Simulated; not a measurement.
# HoNi, r2SCAN: a self-consistent calculation at fixed positions

Program: an electronic-structure code (development build), plane waves with its own PAW datasets. The cell is a crystal's, with a point defect. It was generated, and needn't be a real material.

## Input

Lengths are in Å, energies in eV and positions fractional. Keys for the starting density, mixing and convergence are left out.

```yaml
crystal:
  lattice:
    - [0.005581, 3.164191, 3.165529]
    - [3.169373, 0.018531, 3.152579]
    - [3.177138, 3.159006, 0.010765]
  atoms:
    - { symbol: Ho, position: [0.506624, 0.535724, 0.505499] }
    - { symbol: Ni, position: [0.247971, 0.257695, 0.208624] }
kpoints:
  mp_grid: { grid: [5, 5, 5], shift: [0.5, 0.5, 0.0] }
magnetization:
  spin_polarized: false
scf:
  occupations: { method: gaussian, width: 0.1846 }
  lower_state_search: standard
hamiltonian:
  pseudopotentials: { kind: paw }
  xc: r2scan
basis:
  ecutwfc: 500
```

## Result

- Free energy: -17171.6365 eV per cell, -8585.8183 eV per atom (its zero depends on the PAW datasets)
- Energy extrapolated to zero smearing: -17171.4895 eV per cell
- Valence electrons: 39
- k-points at the start of the run: 63
- Spin: not polarised

Electrons near each atom are the smooth valence density's integral over a sphere (radii in Å: Ho 1.40, Ni 1.38). The spheres may overlap, only waves up to 11 Å⁻¹ are summed, and the values aren't ionic charges.

| Atom | Electrons |
|---|---|
| Ho 1 | 18.92 |
| Ni 2 | 17.51 |

Long-wave Fourier components of the smooth valence density, as its integral over the cell times exp(-iG·r), in electrons:

| h k l | d, Å | Re | Im |
|---|---|---|---|
| 1 1 1 | 3.661 | -17.8 | 19.0 |
| 1 0 0 | 3.652 | -15.0 | -14.3 |
| 0 0 1 | 3.644 | -11.3 | -13.9 |
| 0 1 0 | 3.632 | -15.5 | -11.5 |
| 0 1 1 | 3.170 | -0.12 | -6.56 |
| 1 1 0 | 3.154 | -0.46 | -3.19 |
| 1 0 1 | 3.152 | 0.50 | -4.84 |
| 1 1 2 | 2.240 | 20.3 | 1.81 |
| 2 1 1 | 2.238 | 21.3 | -0.91 |
| 1 0 -1 | 2.237 | 21.8 | -2.88 |
| 1 2 1 | 2.235 | 20.6 | -3.37 |
| 1 -1 0 | 2.231 | 21.9 | 2.64 |
| 0 1 -1 | 2.221 | 21.3 | -5.46 |
| 1 2 2 | 1.913 | -3.25 | -4.41 |

This state isn't known to be the ground state.
